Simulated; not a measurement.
# Sb2Na2Ti2O, r2SCAN +U: a self-consistent calculation at fixed positions

Program: an electronic-structure code (development build), plane waves with its own PAW datasets. The cell matches entry 1521710 of the Crystallography Open Database, at 1.025 times its volume per atom.

## Input

Lengths are in Å, energies in eV and positions fractional. Keys for the starting density, mixing and convergence are left out.

```yaml
crystal:
  lattice:
    - [-2.09373997, 2.09373997, 8.34850228]
    - [2.09373997, -2.09373997, 8.34850228]
    - [2.09373997, 2.09373997, -8.34850228]
  atoms:
    - { symbol: Sb, position: [0.12149, 0.12149, 0.0], spin: 0.0 }
    - { symbol: Sb, position: [0.87851, 0.87851, 0.0], spin: 0.0 }
    - { symbol: Na, position: [0.3188, 0.3188, 0.0], spin: 0.0 }
    - { symbol: Na, position: [0.6812, 0.6812, 0.0], spin: 0.0 }
    - { symbol: Ti, position: [0.5, 0.0, 0.5], spin: 1.0 }
    - { symbol: Ti, position: [0.0, 0.5, 0.5], spin: 1.0 }
    - { symbol: O, position: [0.5, 0.5, 0.0], spin: 0.0 }
kpoints:
  mp_grid: { grid: [5, 5, 6], shift: [0.0, 0.0, 0.0] }
magnetization:
  spin_polarized: true
scf:
  occupations: { method: fermi_dirac, width: 0.0434 }
hamiltonian:
  pseudopotentials: { kind: paw }
  xc: r2scan
  hubbard:
    projectors: all-electron-ortho-atomic
    sites: [{ species: Ti, l: d, u_eff: 6.82 }]
basis:
  ecutwfc: 500
```

## Result

- Free energy: -21550.1830 eV per cell, -3078.5976 eV per atom (its zero depends on the PAW datasets)
- Energy extrapolated to zero smearing: -21550.1790 eV per cell
- Valence electrons: 78
- k-points at the start of the run: 76 (the crystal's symmetry wasn't imposed)
- Spin: collinear
- Total spin moment of the cell: about 2.0 μB

Electrons near each atom are the smooth valence density's integral over a sphere (radii in Å: Sb 1.40, Na 1.40, Ti 1.40, O 0.95). The spheres may overlap, only waves up to 11 Å⁻¹ are summed, and the values aren't ionic charges. The spin moments are the program's own, from other spheres that don't overlap.

| Atom | Electrons | Spin moment, μB |
|---|---|---|
| Sb 1 | 13.32 | -0.35 |
| Sb 2 | 13.32 | -0.35 |
| Na 3 | 8.28 | -0.03 |
| Na 4 | 8.28 | -0.03 |
| Ti 5 | 10.92 | 1.18 |
| Ti 6 | 10.92 | 1.19 |
| O 7 | 5.84 | -0.03 |

Long-wave Fourier components of the smooth valence density, as its integral over the cell times exp(-iG·r), in electrons:

| h k l | d, Å | Re | Im |
|---|---|---|---|
| 1 1 -1 | 8.348 | 18.1 | 0.00 |
| 2 2 -2 | 4.174 | -1.74 | 0.00 |
| 0 1 0 | 4.062 | 4.61 | 0.00 |
| 0 1 -1 | 4.062 | 4.61 | 0.00 |
| 1 0 0 | 4.062 | 4.61 | 0.00 |
| 1 0 -1 | 4.062 | 4.61 | 0.00 |
| 1 2 -2 | 3.346 | -4.30 | 0.00 |
| 1 2 -1 | 3.346 | -4.31 | 0.00 |
| 2 1 -2 | 3.346 | -4.31 | 0.00 |
| 2 1 -1 | 3.346 | -4.31 | 0.00 |
| 0 0 1 | 2.961 | 21.0 | 0.00 |
| 1 -1 0 | 2.961 | 21.0 | 0.00 |
| 0 2 -1 | 2.791 | -17.0 | 0.00 |
| 1 1 0 | 2.791 | -17.0 | 0.00 |

This state isn't known to be the ground state.
